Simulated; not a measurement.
# Cr2Ho2O8, PBE: a self-consistent calculation at fixed positions

Program: an electronic-structure code (development build), plane waves with its own PAW datasets. The cell is disordered. It was generated, and needn't be a real material.

## Input

Lengths are in Å, energies in eV and positions fractional. Keys for the starting density, mixing and convergence are left out.

```yaml
crystal:
  lattice:
    - [5.182603, -0.87312, -1.677487]
    - [0.739783, 5.638306, -1.009396]
    - [0.452043, 0.730837, 5.052619]
  atoms:
    - { symbol: Cr, position: [0.068607, 0.527289, 0.659017] }
    - { symbol: Cr, position: [0.682794, 0.19732, 0.95424] }
    - { symbol: Ho, position: [0.787386, 0.694468, 0.102929] }
    - { symbol: Ho, position: [0.161581, 0.026609, 0.827832] }
    - { symbol: O, position: [0.497465, 0.987674, 0.276259] }
    - { symbol: O, position: [0.141251, 0.320711, 0.30833] }
    - { symbol: O, position: [0.669452, 0.418837, 0.597926] }
    - { symbol: O, position: [0.391412, 0.429728, 0.17672] }
    - { symbol: O, position: [0.451342, 0.637775, 0.63357] }
    - { symbol: O, position: [0.192998, 0.90182, 0.34842] }
    - { symbol: O, position: [0.733814, 0.885196, 0.547195] }
    - { symbol: O, position: [0.834834, 0.262618, 0.394175] }
kpoints:
  mp_grid: { grid: [4, 3, 4], shift: [0.5, 0.0, 0.5] }
magnetization:
  spin_polarized: false
scf:
  occupations: { method: fermi_dirac }
  lower_state_search: "off"
hamiltonian:
  pseudopotentials: { kind: paw }
  xc: pbe
basis:
  ecutwfc: 420
```

## Result

- Free energy: -33907.7005 eV per cell, -2825.6417 eV per atom (its zero depends on the PAW datasets)
- Energy extrapolated to zero smearing: -33906.9062 eV per cell
- Valence electrons: 118
- k-points at the start of the run: 24
- Spin: not polarised

Electrons near each atom are the smooth valence density's integral over a sphere (radii in Å: Cr 1.40, Ho 1.40, O 0.95). The spheres may overlap, only waves up to 11 Å⁻¹ are summed, and the values aren't ionic charges.

| Atom | Electrons |
|---|---|
| Cr 1 | 12.96 |
| Cr 2 | 12.91 |
| Ho 3 | 18.83 |
| Ho 4 | 18.86 |
| O 5 | 5.35 |
| O 6 | 5.33 |
| O 7 | 5.40 |
| O 8 | 5.32 |
| O 9 | 5.37 |
| O 10 | 5.36 |
| O 11 | 5.37 |
| O 12 | 5.43 |

Long-wave Fourier components of the smooth valence density, as its integral over the cell times exp(-iG·r), in electrons:

| h k l | d, Å | Re | Im |
|---|---|---|---|
| 0 1 0 | 5.774 | 1.58 | 0.53 |
| 1 0 0 | 5.356 | 9.47 | 8.38 |
| 0 0 1 | 4.975 | 6.00 | 3.84 |
| 1 0 -1 | 4.177 | -14.0 | 0.42 |
| 1 1 0 | 3.954 | -5.20 | -7.54 |
| 1 -1 0 | 3.899 | 3.68 | -11.6 |
| 0 1 -1 | 3.803 | 6.22 | -4.38 |
| 0 1 1 | 3.736 | 13.3 | 2.08 |
| 1 1 -1 | 3.427 | -7.30 | -12.0 |
| 1 -1 -1 | 3.343 | 8.12 | -11.1 |
| 1 0 1 | 3.275 | 8.28 | 17.6 |
| 0 2 0 | 2.887 | 7.13 | -6.01 |
| 1 -1 1 | 2.853 | 14.4 | -19.6 |
| 1 1 1 | 2.845 | 2.68 | 14.9 |

This state isn't known to be the ground state.
